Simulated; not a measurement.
# TlPr3, PBE: a self-consistent calculation at fixed positions

Program: an electronic-structure code (development build), plane waves with its own PAW datasets. The cell matches entry 1538212 of the Crystallography Open Database, at 0.980 times its volume per atom.

## Input

Lengths are in Å, energies in eV and positions fractional. Keys for the starting density, mixing and convergence are left out.

```yaml
crystal:
  lattice:
    - [4.90137235, 0.0, 0.0]
    - [0.0, 4.90137235, 0.0]
    - [0.0, 0.0, 4.90137235]
  atoms:
    - { symbol: Tl, position: [0.0, 0.0, 0.0] }
    - { symbol: Pr, position: [0.0, 0.5, 0.5] }
    - { symbol: Pr, position: [0.5, 0.0, 0.5] }
    - { symbol: Pr, position: [0.5, 0.5, 0.0] }
kpoints:
  mp_grid: { grid: [4, 4, 4], shift: [0.0, 0.0, 0.0] }
magnetization:
  spin_polarized: true
scf:
  occupations: { method: fermi_dirac }
hamiltonian:
  pseudopotentials: { kind: paw }
  xc: pbe
basis:
  ecutwfc: 420
```

## Result

- Free energy: -32248.7967 eV per cell, -8062.1992 eV per atom (its zero depends on the PAW datasets)
- Energy extrapolated to zero smearing: -32248.5167 eV per cell
- Valence electrons: 52
- k-points at the start of the run: 36 (the crystal's symmetry wasn't imposed)
- Spin: collinear
- Total spin moment of the cell: about 8.1 μB

Electrons near each atom are the smooth valence density's integral over a sphere (radii in Å: Tl 1.40, Pr 1.40). The spheres may overlap, only waves up to 11 Å⁻¹ are summed, and the values aren't ionic charges. The spin moments are the program's own, from other spheres that don't overlap.

| Atom | Electrons | Spin moment, μB |
|---|---|---|
| Tl 1 | 11.42 | -0.04 |
| Pr 2 | 10.55 | 2.46 |
| Pr 3 | 10.55 | 2.46 |
| Pr 4 | 10.55 | 2.46 |

Long-wave Fourier components of the smooth valence density, as its integral over the cell times exp(-iG·r), in electrons:

| h k l | d, Å | Re | Im |
|---|---|---|---|
| 0 0 1 | 4.901 | 0.92 | 0.00 |
| 0 1 0 | 4.901 | 0.92 | 0.00 |
| 1 0 0 | 4.901 | 0.92 | 0.00 |
| 0 1 1 | 3.466 | 1.32 | 0.00 |
| 0 1 -1 | 3.466 | 1.32 | 0.00 |
| 1 0 1 | 3.466 | 1.32 | 0.00 |
| 1 0 -1 | 3.466 | 1.32 | 0.00 |
| 1 1 0 | 3.466 | 1.32 | 0.00 |
| 1 -1 0 | 3.466 | 1.32 | 0.00 |
| 1 1 1 | 2.830 | 21.8 | 0.00 |
| 1 1 -1 | 2.830 | 21.8 | 0.00 |
| 1 -1 1 | 2.830 | 21.8 | 0.00 |
| 1 -1 -1 | 2.830 | 21.8 | 0.00 |
| 0 0 2 | 2.451 | 17.4 | 0.00 |

This state isn't known to be the ground state. An open f shell has many self-consistent states, and a run often ends in a higher one.
